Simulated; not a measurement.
# PC2H4F, HSE06: a self-consistent calculation at fixed positions

Program: an electronic-structure code (development build), plane waves with its own PAW datasets. The system is an isolated atom, molecule or cluster in a periodic box.

## Input

Lengths are in Å, energies in eV and positions fractional. Keys for the starting density, mixing and convergence are left out.

```yaml
crystal:
  lattice:
    - [11.181315, 0.0, 0.0]
    - [0.0, 8.953261, 0.0]
    - [0.0, 0.0, 10.082217]
  atoms:
    - { symbol: P, position: [0.404234582, 0.599602069, 0.601938405] }
    - { symbol: C, position: [0.530803735, 0.54247255, 0.574846065] }
    - { symbol: C, position: [0.565067684, 0.49235469, 0.427514595] }
    - { symbol: H, position: [0.320612314, 0.574460347, 0.516899686] }
    - { symbol: H, position: [0.616420587, 0.55053617, 0.644436619] }
    - { symbol: H, position: [0.508776079, 0.400397931, 0.41962467] }
    - { symbol: H, position: [0.552937011, 0.571501745, 0.355563381] }
    - { symbol: F, position: [0.679387686, 0.444269892, 0.425841737] }
kpoints:
  mp_grid: { grid: [1, 1, 1], shift: [0, 0, 0] }
magnetization:
  spin_polarized: false
scf:
  occupations: { method: gaussian, width: 0.0603 }
hamiltonian:
  pseudopotentials: { kind: paw }
  xc: hse06
basis:
  ecutwfc: 420
```

## Result

- Free energy: -2126.5790 eV per cell, -265.8224 eV per atom (its zero depends on the PAW datasets)
- Valence electrons: 24
- k-points at the start of the run: 1
- Spin: not polarised

Electrons near each atom are the smooth valence density's integral over a sphere (radii in Å: P 1.39, C 1.06, H 0.66, F 0.96). The spheres may overlap, only waves up to 11 Å⁻¹ are summed, and the values aren't ionic charges.

| Atom | Electrons |
|---|---|
| P 1 | 5.55 |
| C 2 | 4.37 |
| C 3 | 5.02 |
| H 4 | 0.85 |
| H 5 | 0.74 |
| H 6 | 0.96 |
| H 7 | 0.98 |
| F 8 | 6.89 |

Long-wave Fourier components of the smooth valence density, as its integral over the cell times exp(-iG·r), in electrons:

| h k l | d, Å | Re | Im |
|---|---|---|---|
| 1 0 0 | 11.181 | -17.0 | 6.01 |
| 0 0 1 | 10.082 | -19.5 | -0.56 |
| 0 1 0 | 8.953 | -20.7 | 1.64 |
| 1 0 1 | 7.488 | 18.2 | -5.85 |
| 1 0 -1 | 7.488 | 9.17 | -4.79 |
| 1 1 0 | 6.989 | 18.1 | -8.07 |
| 1 -1 0 | 6.989 | 11.1 | -3.97 |
| 0 1 1 | 6.695 | 13.6 | 0.20 |
| 0 1 -1 | 6.695 | 20.2 | -1.93 |
| 1 1 1 | 5.744 | -16.3 | 6.40 |
| 1 1 -1 | 5.744 | -13.2 | 6.75 |
| 1 -1 1 | 5.744 | -14.9 | 4.21 |
| 1 -1 -1 | 5.744 | -2.93 | 3.58 |
| 2 0 0 | 5.591 | 3.74 | -5.98 |

This state isn't known to be the ground state.
